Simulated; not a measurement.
# WC, r2SCAN: a self-consistent calculation at fixed positions

Program: an electronic-structure code (development build), plane waves with its own PAW datasets. The cell matches entry 9013303 of the Crystallography Open Database, at 1.038 times its volume per atom.

## Input

Lengths are in Å, energies in eV and positions fractional. Keys for the starting density, mixing and convergence are left out.

```yaml
crystal:
  lattice:
    - [2.93866611, 0.0, 0.0]
    - [-1.46933306, 2.54496384, 0.0]
    - [0.0, 0.0, 2.86676905]
  atoms:
    - { symbol: W, position: [0.0, 0.0, 0.0] }
    - { symbol: C, position: [0.66667, 0.33333, 0.5] }
kpoints:
  mp_grid: { grid: [7, 7, 6], shift: [0.0, 0.0, 0.5] }
magnetization:
  spin_polarized: false
scf:
  occupations: { method: fermi_dirac }
  lower_state_search: "off"
hamiltonian:
  pseudopotentials: { kind: paw }
  xc: r2scan
basis:
  ecutwfc: 500
```

## Result

- Free energy: -10649.3092 eV per cell, -5324.6546 eV per atom (its zero depends on the PAW datasets)
- Energy extrapolated to zero smearing: -10649.3050 eV per cell
- Valence electrons: 18
- k-points at the start of the run: 24
- Spin: not polarised

Electrons near each atom are the smooth valence density's integral over a sphere (radii in Å: W 1.40, C 1.06). The spheres may overlap, only waves up to 11 Å⁻¹ are summed, and the values aren't ionic charges.

| Atom | Electrons |
|---|---|
| W 1 | 12.84 |
| C 2 | 4.04 |

Long-wave Fourier components of the smooth valence density, as its integral over the cell times exp(-iG·r), in electrons:

| h k l | d, Å | Re | Im |
|---|---|---|---|
| 0 0 1 | 2.867 | 4.67 | 0.00 |
| 1 -1 0 | 2.545 | 4.93 | -1.64 |
| 1 0 0 | 2.545 | 4.93 | 1.64 |
| 0 1 0 | 2.545 | 4.93 | -1.64 |
| 1 -1 1 | 1.903 | 4.01 | 0.95 |
| 1 -1 -1 | 1.903 | 4.01 | 0.95 |
| 0 1 1 | 1.903 | 4.01 | 0.95 |
| 0 1 -1 | 1.903 | 4.01 | 0.95 |
| 1 0 1 | 1.903 | 4.01 | -0.95 |
| 1 0 -1 | 1.903 | 4.01 | -0.95 |
| 2 -1 0 | 1.469 | 2.14 | 0.00 |
| 1 1 0 | 1.469 | 2.14 | 0.00 |
| 1 -2 0 | 1.469 | 2.14 | 0.00 |
| 0 0 2 | 1.433 | 1.94 | 0.00 |

This state isn't known to be the ground state.
